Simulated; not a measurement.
# Ti2Se2, r2SCAN: a self-consistent calculation at fixed positions

Program: an electronic-structure code (development build), plane waves with its own PAW datasets. The cell is a known structure type with other elements put in, at an estimated volume. It was generated, and needn't be a real material.

## Input

Lengths are in Å, energies in eV and positions fractional. Keys for the starting density, mixing and convergence are left out.

```yaml
crystal:
  lattice:
    - [2.94421033, 2.94421033, 0.0]
    - [-2.94421033, 2.94421033, 0.0]
    - [0.0, 0.0, 5.88842066]
  atoms:
    - { symbol: Ti, position: [0.0, 0.0, 0.0], spin: 2.0 }
    - { symbol: Ti, position: [0.5, 0.5, 0.5], spin: 2.0 }
    - { symbol: Se, position: [0.5, 0.0, 0.25] }
    - { symbol: Se, position: [0.0, 0.5, 0.75] }
kpoints:
  mp_grid: { grid: [4, 4, 3], shift: [0.0, 0.0, 0.5] }
magnetization:
  spin_polarized: true
scf:
  occupations: { method: fermi_dirac }
hamiltonian:
  pseudopotentials: { kind: paw }
  xc: r2scan
basis:
  ecutwfc: 500
```

## Result

- Free energy: -15968.5358 eV per cell, -3992.1340 eV per atom (its zero depends on the PAW datasets)
- Energy extrapolated to zero smearing: -15968.4645 eV per cell
- Valence electrons: 56
- k-points at the start of the run: 12
- Spin: collinear
- Total spin moment of the cell: about 4.0 μB

Electrons near each atom are the smooth valence density's integral over a sphere (radii in Å: Ti 1.40, Se 1.40). The spheres may overlap, only waves up to 11 Å⁻¹ are summed, and the values aren't ionic charges. The spin moments are the program's own, from other spheres that don't overlap.

| Atom | Electrons | Spin moment, μB |
|---|---|---|
| Ti 1 | 10.87 | 1.48 |
| Ti 2 | 10.87 | 1.48 |
| Se 3 | 15.26 | -0.05 |
| Se 4 | 15.26 | -0.05 |

Long-wave Fourier components of the smooth valence density, as its integral over the cell times exp(-iG·r), in electrons:

| h k l | d, Å | Re | Im |
|---|---|---|---|
| 0 1 1 | 3.400 | 15.9 | -23.7 |
| 0 1 -1 | 3.400 | 15.9 | 23.7 |
| 1 0 1 | 3.400 | 15.9 | 23.7 |
| 1 0 -1 | 3.400 | 15.9 | -23.7 |
| 0 0 2 | 2.944 | -7.07 | 0.00 |
| 1 1 0 | 2.944 | -7.07 | 0.00 |
| 1 -1 0 | 2.944 | -7.07 | 0.00 |
| 0 2 0 | 2.082 | 26.5 | 0.00 |
| 1 1 2 | 2.082 | 26.5 | 0.00 |
| 1 1 -2 | 2.082 | 26.5 | 0.00 |
| 1 -1 2 | 2.082 | 26.5 | 0.00 |
| 1 -1 -2 | 2.082 | 26.5 | 0.00 |
| 2 0 0 | 2.082 | 26.5 | 0.00 |
| 0 1 3 | 1.775 | 8.30 | 13.5 |

This state isn't known to be the ground state.
